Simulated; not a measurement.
# O8Cr3K, BLYP: a self-consistent calculation at fixed positions

Program: an electronic-structure code (development build), plane waves with its own PAW datasets. The cell matches entry 1528206 of the Crystallography Open Database, at 1.017 times its volume per atom.

## Input

Lengths are in Å, energies in eV and positions fractional. Keys for the starting density, mixing and convergence are left out.

```yaml
crystal:
  lattice:
    - [4.32112702, 2.74866522, 0.0]
    - [4.32112702, -2.74866522, 0.0]
    - [0.88993191, 0.0, -7.63309261]
  atoms:
    - { symbol: O, position: [0.225, 0.225, 0.449] }
    - { symbol: O, position: [0.775, 0.775, 0.551] }
    - { symbol: O, position: [0.274, 0.774, 0.685] }
    - { symbol: O, position: [0.226, 0.726, 0.315] }
    - { symbol: O, position: [0.726, 0.226, 0.315] }
    - { symbol: O, position: [0.774, 0.274, 0.685] }
    - { symbol: Cr, position: [0.0, 0.0, 0.5] }
    - { symbol: Cr, position: [0.625, 0.625, 0.707] }
    - { symbol: Cr, position: [0.375, 0.375, 0.293] }
    - { symbol: K, position: [0.0, 0.0, 0.0] }
    - { symbol: O, position: [0.682, 0.682, 0.892] }
    - { symbol: O, position: [0.318, 0.318, 0.108] }
kpoints:
  mp_grid: { grid: [4, 4, 3], shift: [0.0, 0.0, 0.0] }
magnetization:
  spin_polarized: false
scf:
  occupations: { method: cold, width: 0.0191 }
  lower_state_search: "off"
hamiltonian:
  pseudopotentials: { kind: paw }
  xc: blyp
basis:
  ecutwfc: 420
```

## Result

- Free energy: -16255.6316 eV per cell, -1354.6360 eV per atom (its zero depends on the PAW datasets)
- Energy extrapolated to zero smearing: -16255.6310 eV per cell
- Valence electrons: 99
- k-points at the start of the run: 17
- Spin: not polarised

Electrons near each atom are the smooth valence density's integral over a sphere (radii in Å: O 0.95, Cr 1.40, K 1.40). The spheres may overlap, only waves up to 11 Å⁻¹ are summed, and the values aren't ionic charges.

| Atom | Electrons |
|---|---|
| O 1 | 5.72 |
| O 2 | 5.72 |
| O 3 | 5.74 |
| O 4 | 5.74 |
| O 5 | 5.74 |
| O 6 | 5.74 |
| Cr 7 | 13.91 |
| Cr 8 | 17.16 |
| Cr 9 | 17.16 |
| K 10 | 7.82 |
| O 11 | 5.75 |
| O 12 | 5.75 |

Long-wave Fourier components of the smooth valence density, as its integral over the cell times exp(-iG·r), in electrons:

| h k l | d, Å | Re | Im |
|---|---|---|---|
| 0 0 1 | 7.633 | -22.8 | 0.00 |
| 0 1 0 | 4.629 | -0.68 | 0.00 |
| 1 0 0 | 4.629 | -0.68 | 0.00 |
| 1 1 0 | 4.292 | 20.6 | 0.00 |
| 0 1 1 | 4.073 | -29.0 | 0.00 |
| 1 0 1 | 4.073 | -29.0 | 0.00 |
| 1 1 1 | 3.941 | 21.6 | 0.00 |
| 0 1 -1 | 3.853 | 18.0 | 0.00 |
| 1 0 -1 | 3.853 | 18.0 | 0.00 |
| 0 0 2 | 3.817 | -5.04 | 0.00 |
| 1 1 -1 | 3.569 | -36.3 | 0.00 |
| 0 1 2 | 3.039 | 29.9 | 0.00 |
| 1 0 2 | 3.039 | 29.9 | 0.00 |
| 1 1 2 | 3.032 | -10.6 | 0.00 |

This state isn't known to be the ground state.
